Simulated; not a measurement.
# Y2Rh4, r2SCAN: a self-consistent calculation at fixed positions

Program: an electronic-structure code (development build), plane waves with its own PAW datasets. The cell is strained, with displaced atoms. It was generated, and needn't be a real material.

## Input

Lengths are in Å, energies in eV and positions fractional. Keys for the starting density, mixing and convergence are left out.

```yaml
crystal:
  lattice:
    - [-0.004957, 3.808781, 3.790694]
    - [3.803322, -0.00551, 3.791248]
    - [3.808341, 3.814353, -0.010529]
  atoms:
    - { symbol: "Y", position: [0.030742, 0.971004, 0.988195] }
    - { symbol: "Y", position: [0.24915, 0.248739, 0.214197] }
    - { symbol: Rh, position: [0.625857, 0.592326, 0.651671] }
    - { symbol: Rh, position: [0.118962, 0.634037, 0.633637] }
    - { symbol: Rh, position: [0.594546, 0.643161, 0.13801] }
    - { symbol: Rh, position: [0.569489, 0.12347, 0.68831] }
kpoints:
  mp_grid: { grid: [4, 4, 4], shift: [0.5, 0.5, 0.5] }
magnetization:
  spin_polarized: false
scf:
  occupations: { method: fermi_dirac }
  lower_state_search: "off"
hamiltonian:
  pseudopotentials: { kind: paw }
  xc: r2scan
basis:
  ecutwfc: 500
```

## Result

- Free energy: -33384.5168 eV per cell, -5564.0861 eV per atom (its zero depends on the PAW datasets)
- Energy extrapolated to zero smearing: -33384.4561 eV per cell
- Valence electrons: 90
- k-points at the start of the run: 32
- Spin: not polarised

Electrons near each atom are the smooth valence density's integral over a sphere (radii in Å: Y 1.40, Rh 1.40). The spheres may overlap, only waves up to 11 Å⁻¹ are summed, and the values aren't ionic charges.

| Atom | Electrons |
|---|---|
| Y 1 | 8.93 |
| Y 2 | 8.96 |
| Rh 3 | 16.35 |
| Rh 4 | 16.37 |
| Rh 5 | 16.39 |
| Rh 6 | 16.45 |

Long-wave Fourier components of the smooth valence density, as its integral over the cell times exp(-iG·r), in electrons:

| h k l | d, Å | Re | Im |
|---|---|---|---|
| 0 0 1 | 4.403 | -4.20 | 16.8 |
| 0 1 0 | 4.396 | -11.8 | 12.7 |
| 1 0 0 | 4.395 | -15.9 | 4.90 |
| 1 1 1 | 4.387 | -15.0 | -10.1 |
| 1 0 1 | 3.814 | -3.87 | -2.18 |
| 0 1 1 | 3.808 | 6.31 | -0.95 |
| 1 1 0 | 3.796 | -0.72 | -0.68 |
| 1 1 2 | 2.695 | 7.60 | -0.51 |
| 1 -1 0 | 2.695 | 8.65 | -5.01 |
| 0 1 -1 | 2.695 | 9.02 | -0.56 |
| 1 0 -1 | 2.692 | 6.41 | 2.39 |
| 2 1 1 | 2.687 | 8.18 | 5.36 |
| 1 2 1 | 2.685 | 8.79 | -2.19 |
| 1 0 2 | 2.301 | 16.5 | 9.94 |

This state isn't known to be the ground state.
